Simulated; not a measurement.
# Li8B4Br4, a composed functional: a self-consistent calculation at fixed positions

Program: an electronic-structure code (development build), plane waves with its own PAW datasets. The cell is a known structure type with other elements put in, at an estimated volume. It was generated, and needn't be a real material.

## Input

Lengths are in Å, energies in eV and positions fractional. Keys for the starting density, mixing and convergence are left out.

```yaml
crystal:
  lattice:
    - [5.929607, 0.0, 0.0]
    - [6.9e-05, 5.929607, 0.0]
    - [3.4e-05, 3.4e-05, 7.800527]
  atoms:
    - { symbol: Li, position: [0.7501, 0.2501, 0.66262] }
    - { symbol: Li, position: [0.2499, 0.7499, 0.66262] }
    - { symbol: Li, position: [0.2501, 0.2499, 0.66261] }
    - { symbol: Li, position: [0.7499, 0.7501, 0.66261] }
    - { symbol: Li, position: [0.2501, 0.7501, 0.16262] }
    - { symbol: Li, position: [0.7499, 0.2499, 0.16261] }
    - { symbol: Li, position: [0.7501, 0.7499, 0.16261] }
    - { symbol: Li, position: [0.2499, 0.2501, 0.16261] }
    - { symbol: B, position: [0.0, 0.0, 0.50689] }
    - { symbol: B, position: [0.5, 0.5, 0.50689] }
    - { symbol: B, position: [0.5, 0.5, 0.00689] }
    - { symbol: B, position: [0.0, 0.0, 0.00689] }
    - { symbol: Br, position: [0.0, 0.5, 0.258] }
    - { symbol: Br, position: [0.5, 0.0, 0.258] }
    - { symbol: Br, position: [0.5, 0.0, 0.758] }
    - { symbol: Br, position: [0.0, 0.5, 0.758] }
kpoints:
  mp_grid: { grid: [3, 3, 3], shift: [0.5, 0.5, 0.0] }
magnetization:
  spin_polarized: false
scf:
  occupations: { method: fermi_dirac }
  lower_state_search: "off"
hamiltonian:
  pseudopotentials: { kind: paw }
  xc: { exchange: r2scan, correlation: pbe }
basis:
  ecutwfc: 500
```

## Result

- Free energy: -13429.1270 eV per cell, -839.3204 eV per atom (its zero depends on the PAW datasets)
- Energy extrapolated to zero smearing: -13428.9183 eV per cell
- Valence electrons: 64
- k-points at the start of the run: 10
- Spin: not polarised

Electrons near each atom are the smooth valence density's integral over a sphere (radii in Å: Li 1.40, B 1.15, Br 1.40). The spheres may overlap, only waves up to 11 Å⁻¹ are summed, and the values aren't ionic charges.

| Atom | Electrons |
|---|---|
| Li 1 | 3.20 |
| Li 2 | 3.20 |
| Li 3 | 3.20 |
| Li 4 | 3.20 |
| Li 5 | 3.20 |
| Li 6 | 3.20 |
| Li 7 | 3.20 |
| Li 8 | 3.20 |
| B 9 | 2.10 |
| B 10 | 2.10 |
| B 11 | 2.10 |
| B 12 | 2.10 |
| Br 13 | 6.28 |
| Br 14 | 6.28 |
| Br 15 | 6.28 |
| Br 16 | 6.28 |

Long-wave Fourier components of the smooth valence density, as its integral over the cell times exp(-iG·r), in electrons:

| h k l | d, Å | Re | Im |
|---|---|---|---|
| 1 1 0 | 4.193 | -10.2 | 0.00 |
| 1 -1 0 | 4.193 | -10.2 | 0.00 |
| 0 0 2 | 3.900 | -17.3 | -14.2 |
| 0 2 0 | 2.965 | 1.68 | 0.00 |
| 2 0 0 | 2.965 | 1.68 | 0.00 |
| 1 1 2 | 2.856 | 14.8 | -1.46 |
| 1 1 -2 | 2.856 | 14.8 | 1.47 |
| 1 -1 2 | 2.856 | 14.8 | -1.47 |
| 1 -1 -2 | 2.856 | 14.8 | 1.47 |
| 0 2 2 | 2.360 | 2.24 | 11.8 |
| 2 0 2 | 2.360 | 2.24 | 11.8 |
| 2 0 -2 | 2.360 | 2.24 | -11.8 |
| 0 2 -2 | 2.360 | 2.24 | -11.8 |

This state isn't known to be the ground state.
